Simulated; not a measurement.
# Ga3N6LiCa4H, r2SCAN: a self-consistent calculation at fixed positions

Program: an electronic-structure code (development build), plane waves with its own PAW datasets. The cell is a crystal's, with a point defect. It was generated, and needn't be a real material.

## Input

Lengths are in Å, energies in eV and positions fractional. Keys for the starting density, mixing and convergence are left out.

```yaml
crystal:
  lattice:
    - [-3.765888, 4.05032, 3.878018]
    - [3.94569, -3.87877, 3.886271]
    - [3.665899, 3.778781, -3.706469]
  atoms:
    - { symbol: Ga, position: [0.007196, 0.509375, 0.500155] }
    - { symbol: Ga, position: [0.480162, 0.98575, 0.492683] }
    - { symbol: Ga, position: [0.495011, 0.50463, 0.003069] }
    - { symbol: "N", position: [0.996222, 0.322091, 0.318481] }
    - { symbol: "N", position: [0.320405, 0.000851, 0.322683] }
    - { symbol: "N", position: [0.006827, 0.678953, 0.675233] }
    - { symbol: "N", position: [0.696858, 0.018328, 0.701843] }
    - { symbol: "N", position: [0.310376, 0.314965, 0.005811] }
    - { symbol: "N", position: [0.685017, 0.671971, 0.000858] }
    - { symbol: Li, position: [0.991159, 0.003076, 0.995235] }
    - { symbol: Ca, position: [0.512087, 0.51923, 0.495531] }
    - { symbol: Ca, position: [0.476311, 0.984037, 0.981998] }
    - { symbol: Ca, position: [0.991623, 0.986803, 0.489561] }
    - { symbol: Ca, position: [0.01102, 0.508683, 0.009175] }
    - { symbol: H, position: [0.697992, 0.287089, 0.47676] }
kpoints:
  mp_grid: { grid: [3, 3, 4], shift: [0.5, 0.5, 0.0] }
magnetization:
  spin_polarized: false
scf:
  occupations: { method: fermi_dirac }
  lower_state_search: "off"
hamiltonian:
  pseudopotentials: { kind: paw }
  xc: r2scan
total_charge: -2
basis:
  ecutwfc: 500
```

## Result

- Free energy: -21153.8502 eV per cell, -1410.2567 eV per atom (its zero depends on the PAW datasets)
- Energy extrapolated to zero smearing: -21153.7794 eV per cell
- Valence electrons: 115
- k-points at the start of the run: 19
- Spin: not polarised

Electrons near each atom are the smooth valence density's integral over a sphere (radii in Å: Ga 1.40, N 1.02, Li 1.40, Ca 1.40, H 0.66). The spheres may overlap, only waves up to 11 Å⁻¹ are summed, and the values aren't ionic charges.

| Atom | Electrons |
|---|---|
| Ga 1 | 16.39 |
| Ga 2 | 15.39 |
| Ga 3 | 15.52 |
| N 4 | 5.63 |
| N 5 | 5.71 |
| N 6 | 5.94 |
| N 7 | 5.12 |
| N 8 | 5.30 |
| N 9 | 5.49 |
| Li 10 | 2.65 |
| Ca 11 | 8.45 |
| Ca 12 | 8.44 |
| Ca 13 | 8.40 |
| Ca 14 | 8.43 |
| H 15 | 0.70 |

Long-wave Fourier components of the smooth valence density, as its integral over the cell times exp(-iG·r), in electrons:

| h k l | d, Å | Re | Im |
|---|---|---|---|
| 1 0 0 | 5.634 | -6.74 | -1.88 |
| 0 1 0 | 5.562 | -7.88 | 3.13 |
| 1 -1 0 | 5.528 | -8.74 | -0.61 |
| 0 1 -1 | 5.386 | -6.90 | -2.19 |
| 0 0 1 | 5.378 | -7.98 | -1.15 |
| 1 0 -1 | 5.303 | -6.97 | -1.02 |
| 1 -1 1 | 3.911 | 17.7 | 1.04 |
| 1 1 -1 | 3.876 | 16.0 | 0.48 |
| 1 -1 -1 | 3.802 | 18.2 | 2.80 |
| 1 1 0 | 3.245 | -16.9 | -1.93 |
| 2 -1 0 | 3.225 | -18.4 | 2.94 |
| 1 0 1 | 3.217 | -18.5 | -1.26 |
| 1 -2 0 | 3.185 | -18.5 | -1.20 |
| 1 -2 1 | 3.181 | -20.1 | 0.58 |

This state isn't known to be the ground state.
